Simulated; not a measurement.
# LaB2Co2, PBE: a self-consistent calculation at fixed positions

Program: an electronic-structure code (development build), plane waves with its own PAW datasets. The cell is a known structure type with other elements put in, then strained and with its atoms displaced. It was generated, and needn't be a real material.

## Input

Lengths are in Å, energies in eV and positions fractional. Keys for the starting density, mixing and convergence are left out.

```yaml
crystal:
  lattice:
    - [0.05372, 3.676983, -0.05918]
    - [3.765639, 0.05372, -0.123474]
    - [2.06456, 1.939583, -4.857592]
  atoms:
    - { symbol: La, position: [0.98777, 0.030078, 0.978612] }
    - { symbol: B, position: [0.371664, 0.396963, 0.265008] }
    - { symbol: B, position: [0.600278, 0.620427, 0.768252] }
    - { symbol: Co, position: [0.745912, 0.259318, 0.459894] }
    - { symbol: Co, position: [0.256543, 0.749401, 0.480148] }
kpoints:
  mp_grid: { grid: [5, 5, 4], shift: [0.0, 0.5, 0.0] }
magnetization:
  spin_polarized: false
scf:
  occupations: { method: fermi_dirac }
  lower_state_search: "off"
hamiltonian:
  pseudopotentials: { kind: paw }
  xc: pbe
basis:
  ecutwfc: 420
```

## Result

- Free energy: -16814.9092 eV per cell, -3362.9818 eV per atom (its zero depends on the PAW datasets)
- Energy extrapolated to zero smearing: -16814.8600 eV per cell
- Valence electrons: 51
- k-points at the start of the run: 51
- Spin: not polarised

Electrons near each atom are the smooth valence density's integral over a sphere (radii in Å: La 1.40, B 1.15, Co 1.39). The spheres may overlap, only waves up to 11 Å⁻¹ are summed, and the values aren't ionic charges.

| Atom | Electrons |
|---|---|
| La 1 | 8.38 |
| B 2 | 2.83 |
| B 3 | 2.60 |
| Co 4 | 17.03 |
| Co 5 | 16.98 |

Long-wave Fourier components of the smooth valence density, as its integral over the cell times exp(-iG·r), in electrons:

| h k l | d, Å | Re | Im |
|---|---|---|---|
| 0 0 1 | 4.757 | -22.2 | -4.66 |
| 0 1 1 | 3.575 | 2.15 | -0.07 |
| 1 0 1 | 3.463 | 5.32 | 1.58 |
| 0 1 0 | 3.421 | 1.50 | -0.79 |
| 1 0 0 | 3.393 | 1.55 | 0.17 |
| 1 1 1 | 2.664 | -17.9 | -3.71 |
| 1 -1 0 | 2.592 | -18.2 | 0.63 |
| 0 1 2 | 2.505 | 6.23 | 0.60 |
| 1 0 2 | 2.438 | 0.43 | -0.57 |
| 1 1 2 | 2.395 | 22.8 | 7.74 |
| 0 0 2 | 2.378 | 20.7 | 9.01 |
| 1 0 -1 | 2.366 | 2.81 | 0.18 |
| 0 1 -1 | 2.350 | 5.28 | -1.16 |
| 1 -1 -1 | 2.299 | 23.2 | -3.28 |

This state isn't known to be the ground state.
